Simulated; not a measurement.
# Sr2H2I2, r2SCAN: a self-consistent calculation at fixed positions

Program: an electronic-structure code (development build), plane waves with its own PAW datasets. The cell matches entry 9009184 of the Crystallography Open Database, at 1.004 times its volume per atom.

## Input

Lengths are in Å, energies in eV and positions fractional. Keys for the starting density, mixing and convergence are left out.

```yaml
crystal:
  lattice:
    - [4.377576, 0.0, 0.0]
    - [0.0, 4.377576, 0.0]
    - [0.0, 0.0, 8.462712]
  atoms:
    - { symbol: Sr, position: [0.0, 0.5, 0.2] }
    - { symbol: Sr, position: [0.5, 0.0, 0.8] }
    - { symbol: H, position: [0.0, 0.0, 0.0] }
    - { symbol: H, position: [0.5, 0.5, 0.0] }
    - { symbol: I, position: [0.0, 0.5, 0.7] }
    - { symbol: I, position: [0.5, 0.0, 0.3] }
kpoints:
  mp_grid: { grid: [4, 4, 2], shift: [0.5, 0.5, 0.5] }
magnetization:
  spin_polarized: false
scf:
  occupations: { method: fermi_dirac }
  lower_state_search: "off"
hamiltonian:
  pseudopotentials: { kind: paw }
  xc: r2scan
basis:
  ecutwfc: 500
```

## Result

- Free energy: -22205.2607 eV per cell, -3700.8768 eV per atom (its zero depends on the PAW datasets)
- Energy extrapolated to zero smearing: -22205.2607 eV per cell
- Valence electrons: 56
- k-points at the start of the run: 3
- Spin: not polarised

Electrons near each atom are the smooth valence density's integral over a sphere (radii in Å: Sr 1.40, H 0.66, I 1.40). The spheres may overlap, only waves up to 11 Å⁻¹ are summed, and the values aren't ionic charges.

| Atom | Electrons |
|---|---|
| Sr 1 | 7.98 |
| Sr 2 | 7.98 |
| H 3 | 0.61 |
| H 4 | 0.61 |
| I 5 | 15.20 |
| I 6 | 15.20 |

Long-wave Fourier components of the smooth valence density, as its integral over the cell times exp(-iG·r), in electrons:

| h k l | d, Å | Re | Im |
|---|---|---|---|
| 0 0 1 | 8.463 | -2.21 | 0.00 |
| 0 0 2 | 4.231 | -29.0 | 0.00 |
| 0 1 1 | 3.888 | 0.00 | -12.1 |
| 0 1 -1 | 3.888 | 0.00 | 12.1 |
| 1 0 1 | 3.888 | 0.00 | 12.1 |
| 1 0 -1 | 3.888 | 0.00 | -12.1 |
| 1 1 0 | 3.095 | -28.6 | 0.00 |
| 1 -1 0 | 3.095 | -28.6 | 0.00 |
| 0 1 2 | 3.042 | 0.00 | 17.6 |
| 0 1 -2 | 3.042 | 0.00 | -17.6 |
| 1 0 2 | 3.042 | 0.00 | -17.6 |
| 1 0 -2 | 3.042 | 0.00 | 17.6 |
| 1 1 1 | 2.907 | 4.93 | 0.00 |
| 1 1 -1 | 2.907 | 4.93 | 0.00 |

This state isn't known to be the ground state.
